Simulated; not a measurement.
# Ag4Zn4, PBE: a self-consistent calculation at fixed positions

Program: an electronic-structure code (development build), plane waves with its own PAW datasets. The cell is a slab in vacuum. It was generated, and needn't be a real material.

## Input

Lengths are in Å, energies in eV and positions fractional. Keys for the starting density, mixing and convergence are left out.

```yaml
crystal:
  lattice:
    - [3.149982, 0.0, 0.0]
    - [0.065313, 3.179906, 0.0]
    - [0.0, 0.0, 20.113204]
  atoms:
    - { symbol: Ag, position: [0.06439, 0.049563, 0.123381] }
    - { symbol: Ag, position: [0.984121, 0.009793, 0.272949] }
    - { symbol: Ag, position: [0.995169, 0.986497, 0.434711] }
    - { symbol: Ag, position: [0.067396, 0.999548, 0.593188] }
    - { symbol: Zn, position: [0.528529, 0.50401, 0.043054] }
    - { symbol: Zn, position: [0.547001, 0.451087, 0.203108] }
    - { symbol: Zn, position: [0.493288, 0.525547, 0.370507] }
    - { symbol: Zn, position: [0.550573, 0.531589, 0.520393] }
kpoints:
  mp_grid: { grid: [6, 6, 1], shift: [0.0, 0.0, 0.0] }
magnetization:
  spin_polarized: false
scf:
  occupations: { method: fermi_dirac }
  lower_state_search: "off"
hamiltonian:
  pseudopotentials: { kind: paw }
  xc: pbe
basis:
  ecutwfc: 420
```

## Result

- Free energy: -43636.8857 eV per cell, -5454.6107 eV per atom (its zero depends on the PAW datasets)
- Energy extrapolated to zero smearing: -43636.8450 eV per cell
- Valence electrons: 124
- k-points at the start of the run: 20
- Spin: not polarised

Electrons near each atom are the smooth valence density's integral over a sphere (radii in Å: Ag 1.40, Zn 1.40). The spheres may overlap, only waves up to 11 Å⁻¹ are summed, and the values aren't ionic charges.

| Atom | Electrons |
|---|---|
| Ag 1 | 18.17 |
| Ag 2 | 18.15 |
| Ag 3 | 18.23 |
| Ag 4 | 18.02 |
| Zn 5 | 11.02 |
| Zn 6 | 11.43 |
| Zn 7 | 11.32 |
| Zn 8 | 11.30 |

Long-wave Fourier components of the smooth valence density, as its integral over the cell times exp(-iG·r), in electrons:

| h k l | d, Å | Re | Im |
|---|---|---|---|
| 0 0 1 | 20.113 | -27.2 | -50.5 |
| 0 0 2 | 10.057 | 13.2 | -20.3 |
| 0 0 3 | 6.704 | -9.93 | -0.15 |
| 0 0 4 | 5.028 | -7.50 | -10.8 |
| 0 0 5 | 4.023 | 10.3 | -8.16 |
| 0 0 6 | 3.352 | -23.8 | 4.60 |
| 0 1 0 | 3.180 | 17.8 | -3.01 |
| 1 0 0 | 3.149 | 16.3 | -2.40 |
| 0 1 1 | 3.141 | -17.0 | -11.3 |
| 0 1 -1 | 3.141 | -7.28 | -2.73 |
| 1 0 1 | 3.111 | -8.49 | -4.44 |
| 1 0 -1 | 3.111 | -14.5 | 4.45 |
| 0 1 2 | 3.032 | -13.1 | -2.98 |
| 0 1 -2 | 3.032 | 0.34 | 13.6 |

This state isn't known to be the ground state.
